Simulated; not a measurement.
# Ca2Co2N4, r2SCAN +U with spin-orbit coupling: a self-consistent calculation at fixed positions

Program: an electronic-structure code (development build), plane waves with its own PAW datasets. The cell is a known structure type with other elements put in, at an estimated volume. It was generated, and needn't be a real material.

## Input

Lengths are in Å, energies in eV and positions fractional. Keys for the starting density, mixing and convergence are left out.

```yaml
crystal:
  lattice:
    - [3.818382, 0.0, 0.0]
    - [0.0, 3.505268, 0.0]
    - [0.0, 0.0, 7.316666]
  atoms:
    - { symbol: Ca, position: [0.086, 0.0, 0.849] }
    - { symbol: Ca, position: [0.586, 0.5, 0.151] }
    - { symbol: Co, position: [0.082, 0.0, 0.41], spin: 3, spin_axis: [0.0, 0.0, 1.0] }
    - { symbol: Co, position: [0.582, 0.5, 0.59], spin: 3, spin_axis: [0.0, 0.0, 1.0] }
    - { symbol: "N", position: [0.5884, 0.0, 0.4726] }
    - { symbol: "N", position: [0.0884, 0.5, 0.5274] }
    - { symbol: "N", position: [0.1197, 0.0, 0.1627] }
    - { symbol: "N", position: [0.6197, 0.5, 0.8373] }
kpoints:
  mp_grid: { grid: [5, 5, 3], shift: [0.5, 0.0, 0.5] }
magnetization:
  noncollinear: true
  spin_orbit: true
scf:
  occupations: { method: fermi_dirac, width: 0.0829 }
hamiltonian:
  pseudopotentials: { kind: paw_fr }
  xc: r2scan
  hubbard:
    projectors: all-electron-ortho-atomic
    sites: [{ species: Co, l: d, u: 4.84, j: 0.93 }]
basis:
  ecutwfc: 500
```

## Result

- Free energy: -15439.6434 eV per cell, -1929.9554 eV per atom (its zero depends on the PAW datasets)
- Energy extrapolated to zero smearing: -15439.6094 eV per cell
- Valence electrons: 74
- k-points at the start of the run: 30
- Spin: spinor wavefunctions
- Total spin moment of the cell: about (0.0, 0.0, 2.0) μB

Electrons near each atom are the smooth valence density's integral over a sphere (radii in Å: Ca 1.40, Co 1.39, N 1.02). The spheres may overlap, only waves up to 11 Å⁻¹ are summed, and the values aren't ionic charges. The spin moments are the program's own, under a smooth weight round each atom that overlaps its neighbours', so an atom can show some of a neighbour's spin and they needn't add up to the total.

| Atom | Electrons | Spin moment (x, y, z), μB |
|---|---|---|
| Ca 1 | 8.60 | 0.00, 0.00, 0.00 |
| Ca 2 | 8.60 | 0.00, 0.00, 0.00 |
| Co 3 | 17.60 | 0.00, 0.00, 1.73 |
| Co 4 | 17.60 | 0.00, 0.00, 1.73 |
| N 5 | 4.89 | 0.00, 0.00, -0.26 |
| N 6 | 4.89 | 0.00, 0.00, -0.26 |
| N 7 | 4.83 | 0.00, 0.00, -0.23 |
| N 8 | 4.83 | 0.00, 0.00, -0.23 |

Eigenvalues of the Hubbard occupation matrices (spin and orbital together):

- Co 3 3d: 0.17 0.23 0.28 0.84 0.89 0.94 0.96 0.98 0.99 0.99
- Co 4 3d: 0.17 0.23 0.28 0.84 0.89 0.94 0.96 0.98 0.99 0.99

Long-wave Fourier components of the smooth valence density, as its integral over the cell times exp(-iG·r), in electrons:

| h k l | d, Å | Re | Im |
|---|---|---|---|
| 0 0 1 | 7.317 | -20.9 | 0.00 |
| 0 0 2 | 3.658 | 11.1 | 0.00 |
| 1 0 1 | 3.385 | -5.61 | -7.33 |
| 1 0 -1 | 3.385 | 5.61 | 7.33 |
| 0 1 1 | 3.161 | 0.00 | -11.6 |
| 0 1 -1 | 3.161 | 0.00 | 11.6 |
| 1 0 2 | 2.642 | 10.4 | 20.7 |
| 1 0 -2 | 2.642 | -10.4 | -20.7 |
| 1 1 0 | 2.582 | 27.7 | -17.3 |
| 1 -1 0 | 2.582 | 27.7 | -17.3 |
| 0 1 2 | 2.531 | 0.00 | 26.4 |
| 0 1 -2 | 2.531 | 0.00 | -26.4 |
| 0 0 3 | 2.439 | -16.6 | 0.00 |
| 1 1 1 | 2.435 | -4.82 | 1.54 |

This state isn't known to be the ground state.
